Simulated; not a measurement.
# Ag2Hg2As2S6, PBE: a self-consistent calculation at fixed positions

Program: an electronic-structure code (development build), plane waves with its own PAW datasets. The cell is strained, with displaced atoms. It was generated, and needn't be a real material.

## Input

Lengths are in Å, energies in eV and positions fractional. Keys for the starting density, mixing and convergence are left out.

```yaml
crystal:
  lattice:
    - [-7.866614, -0.112632, -0.058742]
    - [-1.49607, -5.801828, 3.103982]
    - [-1.331681, 5.736007, 3.057663]
  atoms:
    - { symbol: Ag, position: [0.751243, 0.984629, 0.015742] }
    - { symbol: Ag, position: [0.252394, 0.016813, 0.969796] }
    - { symbol: Hg, position: [0.215082, 0.705167, 0.338118] }
    - { symbol: Hg, position: [0.721815, 0.336837, 0.710721] }
    - { symbol: As, position: [0.707676, 0.675449, 0.372893] }
    - { symbol: As, position: [0.213341, 0.371192, 0.67441] }
    - { symbol: S, position: [0.580931, 0.410068, 0.444229] }
    - { symbol: S, position: [0.0753, 0.451449, 0.422253] }
    - { symbol: S, position: [0.015312, 0.196532, 0.761104] }
    - { symbol: S, position: [0.524098, 0.753199, 0.181371] }
    - { symbol: S, position: [0.560897, 0.018736, 0.764834] }
    - { symbol: S, position: [0.057835, 0.764288, 0.024664] }
kpoints:
  mp_grid: { grid: [3, 4, 4], shift: [0.0, 0.5, 0.0] }
magnetization:
  spin_polarized: false
scf:
  occupations: { method: fermi_dirac }
  lower_state_search: "off"
hamiltonian:
  pseudopotentials: { kind: paw }
  xc: pbe
basis:
  ecutwfc: 420
```

## Result

- Free energy: -57933.9611 eV per cell, -4827.8301 eV per atom (its zero depends on the PAW datasets)
- Energy extrapolated to zero smearing: -57933.9608 eV per cell
- Valence electrons: 144
- k-points at the start of the run: 24
- Spin: not polarised

Electrons near each atom are the smooth valence density's integral over a sphere (radii in Å: Ag 1.40, Hg 1.40, As 1.40, S 1.32). The spheres may overlap, only waves up to 11 Å⁻¹ are summed, and the values aren't ionic charges.

| Atom | Electrons |
|---|---|
| Ag 1 | 17.97 |
| Ag 2 | 17.91 |
| Hg 3 | 18.51 |
| Hg 4 | 18.58 |
| As 5 | 14.02 |
| As 6 | 13.97 |
| S 7 | 5.27 |
| S 8 | 5.27 |
| S 9 | 5.32 |
| S 10 | 5.31 |
| S 11 | 5.33 |
| S 12 | 5.30 |

Long-wave Fourier components of the smooth valence density, as the integral over the cell of the density times exp(-iG·r), in electrons:

| h k l | d, Å | Re | Im |
|---|---|---|---|
| 1 0 0 | 7.173 | 0.32 | 0.58 |
| 0 1 -1 | 5.767 | 0.57 | -1.82 |
| 0 1 0 | 5.468 | 2.94 | 4.31 |
| 1 1 0 | 5.436 | 4.94 | -1.65 |
| 0 0 1 | 5.430 | 3.54 | 6.29 |
| 1 0 1 | 5.315 | -4.44 | 2.62 |
| 1 1 -1 | 4.545 | -6.71 | 3.88 |
| 1 -1 1 | 4.446 | 5.63 | -4.10 |
| 1 0 -1 | 3.745 | 6.79 | -1.08 |
| 1 -1 0 | 3.729 | -8.68 | 1.89 |
| 2 1 0 | 3.698 | -3.10 | 11.8 |
| 2 0 1 | 3.633 | -6.57 | 9.01 |
| 2 0 0 | 3.586 | -58.4 | -32.4 |
| 1 1 1 | 3.388 | 1.99 | -0.60 |

This state isn't known to be the ground state.
